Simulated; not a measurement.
# KI, PBE: a self-consistent calculation at fixed positions

Program: an electronic-structure code (development build), plane waves with its own PAW datasets. The cell matches entry 9008654 of the Crystallography Open Database, at 0.979 times its volume per atom.

## Input

Lengths are in Å, energies in eV and positions fractional. Keys for the starting density, mixing and convergence are left out.

```yaml
crystal:
  lattice:
    - [0.0, 3.507905, 3.507905]
    - [3.507905, 0.0, 3.507905]
    - [3.507905, 3.507905, 0.0]
  atoms:
    - { symbol: K, position: [0.0, 0.0, 0.0] }
    - { symbol: I, position: [0.5, 0.5, 0.5] }
kpoints:
  mp_grid: { grid: [5, 5, 5], shift: [0.0, 0.0, 0.0] }
magnetization:
  spin_polarized: false
scf:
  occupations: { method: fermi_dirac }
  lower_state_search: "off"
hamiltonian:
  pseudopotentials: { kind: paw }
  xc: pbe
basis:
  ecutwfc: 420
```

## Result

- Free energy: -9053.6814 eV per cell, -4526.8407 eV per atom (its zero depends on the PAW datasets)
- Energy extrapolated to zero smearing: -9053.6814 eV per cell
- Valence electrons: 26
- k-points at the start of the run: 10
- Spin: not polarised

Electrons near each atom are the smooth valence density's integral over a sphere (radii in Å: K 1.40, I 1.40). The spheres may overlap, only waves up to 11 Å⁻¹ are summed, and the values aren't ionic charges.

| Atom | Electrons |
|---|---|
| K 1 | 7.83 |
| I 2 | 15.15 |

Long-wave Fourier components of the smooth valence density, as its integral over the cell times exp(-iG·r), in electrons:

| h k l | d, Å | Re | Im |
|---|---|---|---|
| 1 1 1 | 4.051 | -6.35 | 0.00 |
| 0 0 1 | 4.051 | -6.35 | 0.00 |
| 0 1 0 | 4.051 | -6.35 | 0.00 |
| 1 0 0 | 4.051 | -6.35 | 0.00 |
| 0 1 1 | 3.508 | 17.2 | 0.00 |
| 1 0 1 | 3.508 | 17.2 | 0.00 |
| 1 1 0 | 3.508 | 17.2 | 0.00 |
| 1 2 1 | 2.481 | 12.5 | 0.00 |
| 2 1 1 | 2.481 | 12.5 | 0.00 |
| 0 1 -1 | 2.481 | 12.5 | 0.00 |
| 1 0 -1 | 2.481 | 12.5 | 0.00 |
| 1 1 2 | 2.481 | 12.5 | 0.00 |
| 1 -1 0 | 2.481 | 12.5 | 0.00 |
| 0 1 2 | 2.115 | -3.64 | 0.00 |

This state isn't known to be the ground state.
